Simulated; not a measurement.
# Zr2P2Li4S8, a composed functional: a self-consistent calculation at fixed positions

Program: an electronic-structure code (development build), plane waves with its own PAW datasets. The cell is a known structure type with other elements put in, at an estimated volume. It was generated, and needn't be a real material.

## Input

Lengths are in Å, energies in eV and positions fractional. Keys for the starting density, mixing and convergence are left out.

```yaml
crystal:
  lattice:
    - [7.52287, 0.0, 0.0]
    - [0.0, 6.65988, 0.0]
    - [0.0, 0.0, 6.192216]
  atoms:
    - { symbol: Zr, position: [0.0, 0.85255, 0.37172] }
    - { symbol: Zr, position: [0.5, 0.14745, 0.87172] }
    - { symbol: P, position: [0.5, 0.82613, 0.37507] }
    - { symbol: P, position: [0.0, 0.17387, 0.87507] }
    - { symbol: Li, position: [0.7546, 0.6689, 0.877] }
    - { symbol: Li, position: [0.7454, 0.3311, 0.377] }
    - { symbol: Li, position: [0.2454, 0.6689, 0.877] }
    - { symbol: Li, position: [0.2546, 0.3311, 0.377] }
    - { symbol: S, position: [0.0, 0.86589, 0.77174] }
    - { symbol: S, position: [0.5, 0.13411, 0.27174] }
    - { symbol: S, position: [0.72929, 0.66872, 0.25376] }
    - { symbol: S, position: [0.77071, 0.33128, 0.75376] }
    - { symbol: S, position: [0.27071, 0.66872, 0.25376] }
    - { symbol: S, position: [0.22929, 0.33128, 0.75376] }
    - { symbol: S, position: [0.5, 0.80719, 0.72108] }
    - { symbol: S, position: [0.0, 0.19281, 0.22108] }
kpoints:
  mp_grid: { grid: [3, 3, 3], shift: [0.5, 0.5, 0.5] }
magnetization:
  spin_polarized: false
scf:
  occupations: { method: gaussian, width: 0.0591 }
  lower_state_search: "off"
hamiltonian:
  pseudopotentials: { kind: paw }
  xc: { exchange: { slater: 0.28, b88: 0.72 }, correlation: pbesol }
basis:
  ecutwfc: 420
```

## Result

- Free energy: -17788.1496 eV per cell, -1111.7593 eV per atom (its zero depends on the PAW datasets)
- Energy extrapolated to zero smearing: -17788.1435 eV per cell
- Valence electrons: 94
- k-points at the start of the run: 8
- Spin: not polarised

Electrons near each atom are the smooth valence density's integral over a sphere (radii in Å: Zr 1.40, P 1.39, Li 1.40, S 1.32). The spheres may overlap, only waves up to 11 Å⁻¹ are summed, and the values aren't ionic charges.

| Atom | Electrons |
|---|---|
| Zr 1 | 10.15 |
| Zr 2 | 10.15 |
| P 3 | 5.08 |
| P 4 | 5.08 |
| Li 5 | 3.06 |
| Li 6 | 3.06 |
| Li 7 | 3.06 |
| Li 8 | 3.06 |
| S 9 | 5.52 |
| S 10 | 5.52 |
| S 11 | 5.50 |
| S 12 | 5.50 |
| S 13 | 5.50 |
| S 14 | 5.50 |
| S 15 | 5.54 |
| S 16 | 5.54 |

Long-wave Fourier components of the smooth valence density, as its integral over the cell times exp(-iG·r), in electrons:

| h k l | d, Å | Re | Im |
|---|---|---|---|
| 0 1 0 | 6.660 | 11.0 | 0.00 |
| 1 1 0 | 4.987 | 0.00 | 4.90 |
| 1 -1 0 | 4.987 | 0.00 | -4.90 |
| 1 0 1 | 4.781 | -4.60 | -5.57 |
| 1 0 -1 | 4.781 | -4.60 | 5.57 |
| 0 1 1 | 4.535 | 8.66 | -8.35 |
| 0 1 -1 | 4.535 | -8.66 | -8.35 |
| 1 1 1 | 3.884 | -3.63 | -3.54 |
| 1 1 -1 | 3.884 | -3.63 | 3.54 |
| 1 -1 1 | 3.884 | -3.63 | -3.54 |
| 1 -1 -1 | 3.884 | -3.63 | 3.54 |
| 2 0 0 | 3.761 | 11.8 | 0.00 |
| 0 2 0 | 3.330 | -22.0 | 0.00 |
| 2 1 0 | 3.275 | 25.4 | 0.00 |

This state isn't known to be the ground state.
